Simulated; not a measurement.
# Ru3Nb, PBE0: a self-consistent calculation at fixed positions

Program: an electronic-structure code (development build), plane waves with its own PAW datasets. The cell is a crystal's, with a point defect. It was generated, and needn't be a real material.

## Input

Lengths are in Å, energies in eV and positions fractional. Keys for the starting density, mixing and convergence are left out.

```yaml
crystal:
  lattice:
    - [3.907685, -0.014442, -0.014321]
    - [-0.014442, 3.88249, 0.065361]
    - [-0.014321, 0.065361, 3.888106]
  atoms:
    - { symbol: Ru, position: [0.984958, 0.98783, 0.032235] }
    - { symbol: Ru, position: [0.011612, 0.513347, 0.501991] }
    - { symbol: Nb, position: [0.49735, 0.007964, 0.49595] }
    - { symbol: Ru, position: [0.500508, 0.500033, 0.995415] }
kpoints:
  mp_grid: { grid: [3, 3, 3], shift: [0, 0, 0] }
magnetization:
  spin_polarized: false
scf:
  occupations: { method: fermi_dirac }
hamiltonian:
  pseudopotentials: { kind: paw }
  xc: pbe0
basis:
  ecutwfc: 420
```

## Result

The hybrid ran on the mesh above. Its free energy and density were then corrected to a 5×5×5 mesh, by adding the change that a PBE run showed between the two meshes.

- Free energy: -22193.8250 eV per cell, -5548.4562 eV per atom (its zero depends on the PAW datasets)
- Valence electrons: 61
- k-points at the start of the run: 14
- Spin: not polarised

Electrons near each atom are the smooth valence density's integral over a sphere (radii in Å: Ru 1.40, Nb 1.40). The spheres may overlap, only waves up to 11 Å⁻¹ are summed, and the values aren't ionic charges.

| Atom | Electrons |
|---|---|
| Ru 1 | 15.39 |
| Ru 2 | 15.37 |
| Nb 3 | 11.49 |
| Ru 4 | 15.36 |

Long-wave Fourier components of the smooth valence density, as its integral over the cell times exp(-iG·r), in electrons:

| h k l | d, Å | Re | Im |
|---|---|---|---|
| 1 0 0 | 3.908 | 3.04 | 0.15 |
| 0 0 1 | 3.886 | 2.90 | -2.11 |
| 0 1 0 | 3.881 | -3.12 | 1.45 |
| 0 1 1 | 2.793 | 2.73 | -2.13 |
| 1 0 -1 | 2.765 | -3.20 | 3.40 |
| 1 -1 0 | 2.764 | 2.84 | -0.37 |
| 1 0 1 | 2.746 | -2.84 | -0.16 |
| 1 1 0 | 2.744 | 2.80 | 3.08 |
| 0 1 -1 | 2.701 | 2.46 | 2.50 |
| 1 -1 -1 | 2.284 | 25.5 | 1.67 |
| 1 1 1 | 2.261 | 25.2 | -1.25 |
| 1 -1 1 | 2.222 | 24.5 | -0.67 |
| 1 1 -1 | 2.222 | 24.0 | 1.02 |
| 2 0 0 | 1.954 | 19.8 | 0.31 |

This state isn't known to be the ground state.
